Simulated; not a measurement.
# Te5Se4, HSE06: a self-consistent calculation at fixed positions

Program: an electronic-structure code (development build), plane waves with its own PAW datasets. The cell is a known structure type with other elements put in, then strained and with its atoms displaced. It was generated, and needn't be a real material.

## Input

Lengths are in Å, energies in eV and positions fractional. Keys for the starting density, mixing and convergence are left out.

```yaml
crystal:
  lattice:
    - [-0.016119, 0.009579, 4.067122]
    - [5.618497, -5.646683, 1.996435]
    - [5.762015, 5.774082, -2.043009]
  atoms:
    - { symbol: Te, position: [0.011469, 0.99832, 0.006069] }
    - { symbol: Te, position: [0.298155, 0.056991, 0.683776] }
    - { symbol: Te, position: [0.386057, 0.305439, 0.065037] }
    - { symbol: Te, position: [0.689073, 0.948899, 0.319881] }
    - { symbol: Te, position: [0.614891, 0.682334, 0.929021] }
    - { symbol: Se, position: [0.036829, 0.248867, 0.349109] }
    - { symbol: Se, position: [0.307486, 0.649626, 0.244516] }
    - { symbol: Se, position: [0.945772, 0.749869, 0.660493] }
    - { symbol: Se, position: [0.714275, 0.342921, 0.745539] }
kpoints:
  mp_grid: { grid: [3, 1, 1], shift: [0, 0, 0] }
magnetization:
  spin_polarized: false
scf:
  occupations: { method: fermi_dirac }
hamiltonian:
  pseudopotentials: { kind: paw }
  xc: hse06
basis:
  ecutwfc: 420
```

## Result

The hybrid ran on the mesh above. Its free energy and density were then corrected to a 5×3×3 mesh, by adding the change that a PBE run showed between the two meshes.

- Free energy: -56798.0680 eV per cell, -6310.8964 eV per atom (its zero depends on the PAW datasets)
- Valence electrons: 144
- k-points at the start of the run: 2
- Spin: not polarised

Electrons near each atom are the smooth valence density's integral over a sphere (radii in Å: Te 1.40, Se 1.40). The spheres may overlap, only waves up to 11 Å⁻¹ are summed, and the values aren't ionic charges.

| Atom | Electrons |
|---|---|
| Te 1 | 13.87 |
| Te 2 | 13.81 |
| Te 3 | 13.80 |
| Te 4 | 13.80 |
| Te 5 | 13.79 |
| Se 6 | 14.67 |
| Se 7 | 14.65 |
| Se 8 | 14.67 |
| Se 9 | 14.65 |

Long-wave Fourier components of the smooth valence density, as its integral over the cell times exp(-iG·r), in electrons:

| h k l | d, Å | Re | Im |
|---|---|---|---|
| 0 0 1 | 8.155 | 12.3 | 0.57 |
| 0 1 0 | 7.974 | 14.0 | -1.18 |
| 0 1 -1 | 5.714 | -3.90 | 1.77 |
| 0 1 1 | 5.689 | -8.57 | 0.48 |
| 0 0 2 | 4.077 | -23.3 | -0.98 |
| 0 2 0 | 3.987 | -21.0 | -2.28 |
| 1 0 -1 | 3.840 | 2.18 | -4.01 |
| 1 0 0 | 3.837 | 3.51 | 0.73 |
| 1 1 -1 | 3.826 | 1.90 | 1.83 |
| 1 1 0 | 3.820 | 6.48 | -2.70 |
| 0 1 -2 | 3.637 | 3.69 | -1.09 |
| 0 1 2 | 3.624 | 7.88 | -1.55 |
| 0 2 -1 | 3.588 | 7.51 | 0.82 |
| 0 2 1 | 3.576 | -1.03 | -3.19 |

This state isn't known to be the ground state.
